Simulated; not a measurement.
# N4Sm4, a composed functional: a self-consistent calculation at fixed positions

Program: an electronic-structure code (development build), plane waves with its own PAW datasets. The cell is strained, with displaced atoms. It was generated, and needn't be a real material.

## Input

Lengths are in Å, energies in eV and positions fractional. Keys for the starting density, mixing and convergence are left out.

```yaml
crystal:
  lattice:
    - [-2.612784, -0.037863, 2.367327]
    - [2.682853, -5.067385, 2.513122]
    - [2.681009, 4.989815, 2.359826]
  atoms:
    - { symbol: "N", position: [0.968398, 0.02855, 0.041246] }
    - { symbol: "N", position: [0.041012, 0.529861, 0.521753] }
    - { symbol: "N", position: [0.514205, 0.01439, 0.51203] }
    - { symbol: "N", position: [0.475181, 0.468325, 0.983076] }
    - { symbol: Sm, position: [0.034897, 0.217839, 0.754684] }
    - { symbol: Sm, position: [0.02371, 0.767802, 0.240354] }
    - { symbol: Sm, position: [0.523897, 0.25107, 0.268247] }
    - { symbol: Sm, position: [0.511406, 0.73891, 0.801727] }
kpoints:
  mp_grid: { grid: [5, 3, 3], shift: [0.0, 0.0, 0.0] }
magnetization:
  spin_polarized: false
scf:
  occupations: { method: cold, width: 0.124 }
  lower_state_search: "off"
hamiltonian:
  pseudopotentials: { kind: paw }
  xc:
    exchange: { pbe: { weight: 1.0, kappa: 0.908, mu: 0.2476 } }
    correlation: pbesol
basis:
  ecutwfc: 420
```

## Result

- Free energy: -34702.7187 eV per cell, -4337.8398 eV per atom (its zero depends on the PAW datasets)
- Energy extrapolated to zero smearing: -34702.7331 eV per cell
- Valence electrons: 84
- k-points at the start of the run: 23
- Spin: not polarised

Electrons near each atom are the smooth valence density's integral over a sphere (radii in Å: N 1.02, Sm 1.40). The spheres may overlap, only waves up to 11 Å⁻¹ are summed, and the values aren't ionic charges.

| Atom | Electrons |
|---|---|
| N 1 | 4.86 |
| N 2 | 4.70 |
| N 3 | 4.79 |
| N 4 | 4.81 |
| Sm 5 | 13.91 |
| Sm 6 | 13.82 |
| Sm 7 | 13.83 |
| Sm 8 | 13.89 |

Long-wave Fourier components of the smooth valence density, as the integral over the cell of the density times exp(-iG·r), in electrons:

| h k l | d, Å | Re | Im |
|---|---|---|---|
| 0 1 0 | 5.925 | 3.21 | -1.16 |
| 0 0 1 | 5.796 | 3.76 | -0.29 |
| 0 1 -1 | 5.027 | -0.51 | 5.23 |
| 0 1 1 | 3.606 | -0.10 | 1.48 |
| 1 0 0 | 3.508 | -0.36 | -1.93 |
| 1 0 -1 | 3.131 | -2.75 | 1.53 |
| 1 -1 0 | 3.111 | 3.10 | 0.71 |
| 0 2 -1 | 3.066 | -9.38 | 0.58 |
| 0 1 -2 | 3.012 | -0.64 | 3.08 |
| 0 2 0 | 2.963 | -20.2 | -4.33 |
| 1 1 0 | 2.935 | 3.51 | 3.04 |
| 1 1 -1 | 2.909 | -19.5 | 0.62 |
| 0 0 2 | 2.898 | -18.6 | 4.03 |
| 1 0 1 | 2.887 | 0.61 | -0.23 |

A later search on this cell and these settings reached a state 1.0 meV per atom lower, so the state above isn't the ground state. Spin polarisation was switched off, and a magnetic state may lie much lower.
